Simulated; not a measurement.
# Ge6Zn2, PBE: a self-consistent calculation at fixed positions

Program: an electronic-structure code (development build), plane waves with its own PAW datasets. The cell is a known structure type with other elements put in, then strained and with its atoms displaced. It was generated, and needn't be a real material.

## Input

Lengths are in Å, energies in eV and positions fractional. Keys for the starting density, mixing and convergence are left out.

```yaml
crystal:
  lattice:
    - [-0.18892, 5.564063, -0.065616]
    - [5.47304, -0.18892, -0.084234]
    - [2.724883, 2.752088, -5.29795]
  atoms:
    - { symbol: Ge, position: [0.373697, 0.407786, 0.721948] }
    - { symbol: Ge, position: [0.605428, 0.059224, 0.29069] }
    - { symbol: Ge, position: [0.868874, 0.866265, 0.759978] }
    - { symbol: Ge, position: [0.174315, 0.623819, 0.233512] }
    - { symbol: Ge, position: [0.53046, 0.532086, 0.979685] }
    - { symbol: Ge, position: [0.277772, 0.736019, 0.497373] }
    - { symbol: Zn, position: [0.012848, 0.969939, 0.043867] }
    - { symbol: Zn, position: [0.777573, 0.238715, 0.47671] }
kpoints:
  mp_grid: { grid: [4, 4, 4], shift: [0.0, 0.0, 0.5] }
magnetization:
  spin_polarized: false
scf:
  occupations: { method: fermi_dirac }
  lower_state_search: "off"
hamiltonian:
  pseudopotentials: { kind: paw }
  xc: pbe
basis:
  ecutwfc: 420
```

## Result

- Free energy: -32401.0773 eV per cell, -4050.1347 eV per atom (its zero depends on the PAW datasets)
- Energy extrapolated to zero smearing: -32401.0257 eV per cell
- Valence electrons: 108
- k-points at the start of the run: 32
- Spin: not polarised

Electrons near each atom are the smooth valence density's integral over a sphere (radii in Å: Ge 1.40, Zn 1.40). The spheres may overlap, only waves up to 11 Å⁻¹ are summed, and the values aren't ionic charges.

| Atom | Electrons |
|---|---|
| Ge 1 | 13.30 |
| Ge 2 | 13.55 |
| Ge 3 | 13.40 |
| Ge 4 | 13.36 |
| Ge 5 | 13.55 |
| Ge 6 | 14.01 |
| Zn 7 | 11.51 |
| Zn 8 | 11.51 |

Long-wave Fourier components of the smooth valence density, as its integral over the cell times exp(-iG·r), in electrons:

| h k l | d, Å | Re | Im |
|---|---|---|---|
| 0 0 1 | 5.220 | -3.56 | -2.80 |
| 1 0 1 | 4.956 | 0.46 | 1.25 |
| 0 1 1 | 4.905 | -2.33 | -2.30 |
| 1 0 0 | 4.851 | -5.89 | -3.16 |
| 0 1 0 | 4.776 | -1.25 | 12.2 |
| 1 -1 0 | 4.035 | 1.03 | 11.6 |
| 1 1 1 | 3.766 | -1.06 | -3.32 |
| 1 -1 -1 | 3.201 | 32.8 | -46.5 |
| 1 -1 1 | 3.184 | 40.0 | 31.1 |
| 1 1 2 | 3.114 | 36.4 | -43.3 |
| 1 1 0 | 2.998 | 34.2 | 32.1 |
| 1 0 2 | 2.983 | -11.0 | -5.68 |
| 0 1 2 | 2.979 | 0.53 | 1.91 |
| 1 0 -1 | 2.915 | 5.29 | 2.60 |

This state isn't known to be the ground state.
